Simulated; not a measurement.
# NBrSr2, r2SCAN: a self-consistent calculation at fixed positions

Program: an electronic-structure code (development build), plane waves with its own PAW datasets. The cell is a known structure type with other elements put in, then strained and with its atoms displaced. It was generated, and needn't be a real material.

## Input

Lengths are in Å, energies in eV and positions fractional. Keys for the starting density, mixing and convergence are left out.

```yaml
crystal:
  lattice:
    - [1.976404, 3.474149, -0.000666]
    - [-2.130751, 3.563261, 0.00271]
    - [0.045401, -2.343689, 7.215881]
  atoms:
    - { symbol: "N", position: [0.503732, 0.474708, 0.507762] }
    - { symbol: Br, position: [0.945372, 0.086076, 0.002454] }
    - { symbol: Sr, position: [0.228588, 0.245898, 0.677307] }
    - { symbol: Sr, position: [0.817609, 0.773951, 0.301894] }
kpoints:
  mp_grid: { grid: [5, 5, 3], shift: [0.5, 0.0, 0.0] }
magnetization:
  spin_polarized: false
scf:
  occupations: { method: fermi_dirac, width: 0.0369 }
  lower_state_search: "off"
hamiltonian:
  pseudopotentials: { kind: paw }
  xc: r2scan
basis:
  ecutwfc: 500
```

## Result

- Free energy: -10293.6869 eV per cell, -2573.4217 eV per atom (its zero depends on the PAW datasets)
- Energy extrapolated to zero smearing: -10293.6869 eV per cell
- Valence electrons: 32
- k-points at the start of the run: 38
- Spin: not polarised

Electrons near each atom are the smooth valence density's integral over a sphere (radii in Å: N 1.02, Br 1.40, Sr 1.40). The spheres may overlap, only waves up to 11 Å⁻¹ are summed, and the values aren't ionic charges.

| Atom | Electrons |
|---|---|
| N 1 | 4.65 |
| Br 2 | 6.17 |
| Sr 3 | 8.09 |
| Sr 4 | 8.06 |

Long-wave Fourier components of the smooth valence density, as the integral over the cell of the density times exp(-iG·r), in electrons:

| h k l | d, Å | Re | Im |
|---|---|---|---|
| 0 0 1 | 7.217 | -5.38 | -0.25 |
| 0 0 2 | 3.608 | 0.08 | -1.58 |
| 0 1 0 | 3.566 | 0.14 | -2.72 |
| 1 1 -1 | 3.470 | -0.17 | -1.49 |
| 1 0 0 | 3.435 | 2.28 | 0.89 |
| 0 1 -1 | 3.426 | -3.11 | 0.30 |
| 1 1 0 | 3.345 | -2.28 | 1.85 |
| 1 0 -1 | 3.313 | -3.00 | 3.48 |
| 0 1 1 | 3.008 | 14.4 | -1.10 |
| 1 1 -2 | 2.948 | 14.1 | -2.39 |
| 1 0 1 | 2.925 | 13.2 | 0.09 |
| 0 1 -2 | 2.772 | 4.29 | -3.02 |
| 1 1 1 | 2.730 | 4.79 | -1.58 |
| 1 0 -2 | 2.714 | 2.81 | -0.42 |

This state isn't known to be the ground state.
